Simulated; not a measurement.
# Hg3Sr2, PBE with spin-orbit coupling: a self-consistent calculation at fixed positions

Program: an electronic-structure code (development build), plane waves with its own PAW datasets. The cell is a crystal's, with a point defect. It was generated, and needn't be a real material.

## Input

Lengths are in Å, energies in eV and positions fractional. Keys for the starting density, mixing and convergence are left out.

```yaml
crystal:
  lattice:
    - [4.839403, -0.099842, -0.045835]
    - [-2.542145, 4.29606, 4.099534]
    - [2.470189, -4.283391, 4.039721]
  atoms:
    - { symbol: Hg, position: [0.333556, 0.062008, 0.423625] }
    - { symbol: Hg, position: [0.314502, 0.553797, 0.937426] }
    - { symbol: Hg, position: [0.692169, 0.399837, 0.083317] }
    - { symbol: Sr, position: [0.982662, 0.994369, 0.989579] }
    - { symbol: Sr, position: [0.019821, 0.502868, 0.549368] }
kpoints:
  mp_grid: { grid: [4, 3, 3], shift: [0.5, 0.5, 0.0] }
magnetization:
  noncollinear: true
  spin_orbit: true
scf:
  occupations: { method: gaussian, width: 0.0978 }
hamiltonian:
  pseudopotentials: { kind: paw_fr }
  xc: pbe
basis:
  ecutwfc: 420
```

## Result

- Free energy: -48653.8522 eV per cell, -9730.7704 eV per atom (its zero depends on the PAW datasets)
- Energy extrapolated to zero smearing: -48653.8420 eV per cell
- Valence electrons: 80
- k-points at the start of the run: 18
- Spin: spinor wavefunctions, with every site's spin moment under 0.01 μB

Electrons near each atom are the smooth valence density's integral over a sphere (radii in Å: Hg 1.40, Sr 1.40). The spheres may overlap, only waves up to 11 Å⁻¹ are summed, and the values aren't ionic charges.

| Atom | Electrons |
|---|---|
| Hg 1 | 18.58 |
| Hg 2 | 18.71 |
| Hg 3 | 18.73 |
| Sr 4 | 7.99 |
| Sr 5 | 7.99 |

Long-wave Fourier components of the smooth valence density, as its integral over the cell times exp(-iG·r), in electrons:

| h k l | d, Å | Re | Im |
|---|---|---|---|
| 0 1 0 | 5.878 | -14.5 | -10.7 |
| 0 0 1 | 5.862 | 16.2 | -7.22 |
| 1 -1 1 | 4.276 | -9.27 | 16.9 |
| 0 1 -1 | 4.237 | -15.7 | 9.70 |
| 1 -1 0 | 4.191 | -5.10 | -13.7 |
| 1 0 0 | 4.128 | -6.94 | -13.2 |
| 1 0 1 | 4.124 | 3.43 | 18.9 |
| 0 1 1 | 4.069 | -33.8 | -5.24 |
| 1 -2 1 | 3.036 | 12.1 | 3.67 |
| 1 -1 2 | 3.006 | -10.0 | 1.68 |
| 1 -2 0 | 2.974 | 25.1 | -16.4 |
| 0 2 0 | 2.939 | 31.0 | -4.41 |
| 0 0 2 | 2.931 | 29.8 | 6.04 |
| 1 0 -1 | 2.926 | -7.77 | 5.16 |

This state isn't known to be the ground state.
